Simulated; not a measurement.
# B2Na6Se6, r2SCAN: a self-consistent calculation at fixed positions

Program: an electronic-structure code (development build), plane waves with its own PAW datasets. The cell is a known structure type with other elements put in, at an estimated volume. It was generated, and needn't be a real material.

## Input

Lengths are in Å, energies in eV and positions fractional. Keys for the starting density, mixing and convergence are left out.

```yaml
crystal:
  lattice:
    - [0.0, 6.855215, 0.0]
    - [6.096553, -3.427607, 0.0]
    - [-2.012968, 3.427607, -7.62223]
  atoms:
    - { symbol: B, position: [0.9217, 0.75, 0.75] }
    - { symbol: B, position: [0.0783, 0.25, 0.25] }
    - { symbol: Na, position: [0.61623, 0.30978, 0.5043] }
    - { symbol: Na, position: [0.81075, 0.19022, 0.9957] }
    - { symbol: Na, position: [0.38377, 0.69022, 0.4957] }
    - { symbol: Na, position: [0.18925, 0.80978, 0.0043] }
    - { symbol: Se, position: [0.64347, 0.75, 0.75] }
    - { symbol: Se, position: [0.35653, 0.25, 0.25] }
    - { symbol: Na, position: [0.5, 0.5, 0.0] }
    - { symbol: Na, position: [0.0, 0.0, 0.5] }
    - { symbol: Se, position: [0.1934, 0.01779, 0.74679] }
    - { symbol: Se, position: [0.9224, 0.48221, 0.75321] }
    - { symbol: Se, position: [0.8066, 0.98221, 0.25321] }
    - { symbol: Se, position: [0.0776, 0.51779, 0.24679] }
kpoints:
  mp_grid: { grid: [3, 3, 3], shift: [0.0, 0.0, 0.5] }
magnetization:
  spin_polarized: false
scf:
  occupations: { method: cold, width: 0.0366 }
  lower_state_search: "off"
hamiltonian:
  pseudopotentials: { kind: paw }
  xc: r2scan
basis:
  ecutwfc: 500
```

## Result

- Free energy: -42126.6391 eV per cell, -3009.0457 eV per atom (its zero depends on the PAW datasets)
- Energy extrapolated to zero smearing: -42126.6391 eV per cell
- Valence electrons: 156
- k-points at the start of the run: 10
- Spin: not polarised

Electrons near each atom are the smooth valence density's integral over a sphere (radii in Å: B 1.15, Na 1.40, Se 1.40). The spheres may overlap, only waves up to 11 Å⁻¹ are summed, and the values aren't ionic charges.

| Atom | Electrons |
|---|---|
| B 1 | 3.26 |
| B 2 | 3.26 |
| Na 3 | 8.25 |
| Na 4 | 8.25 |
| Na 5 | 8.25 |
| Na 6 | 8.25 |
| Se 7 | 15.33 |
| Se 8 | 15.33 |
| Na 9 | 8.26 |
| Na 10 | 8.26 |
| Se 11 | 15.32 |
| Se 12 | 15.32 |
| Se 13 | 15.32 |
| Se 14 | 15.32 |

Long-wave Fourier components of the smooth valence density, as its integral over the cell times exp(-iG·r), in electrons:

| h k l | d, Å | Re | Im |
|---|---|---|---|
| 1 -1 1 | 5.780 | 15.7 | 0.00 |
| 1 0 0 | 5.780 | 15.7 | 0.00 |
| 0 1 -1 | 5.374 | 20.3 | 0.00 |
| 1 0 1 | 5.299 | -9.49 | 0.00 |
| 1 -1 0 | 5.299 | 9.49 | 0.00 |
| 0 1 1 | 4.175 | -28.3 | 0.00 |
| 1 0 -1 | 4.128 | 12.6 | 0.00 |
| 1 -1 2 | 4.128 | -12.6 | 0.00 |
| 0 0 2 | 3.811 | -35.4 | 0.00 |
| 1 0 2 | 3.634 | -24.7 | 0.00 |
| 1 -1 -1 | 3.634 | -24.7 | 0.00 |
| 1 1 0 | 3.496 | 6.42 | 0.00 |
| 1 -2 1 | 3.496 | -6.42 | 0.00 |
| 2 -1 1 | 3.428 | -7.35 | 0.00 |

This state isn't known to be the ground state.
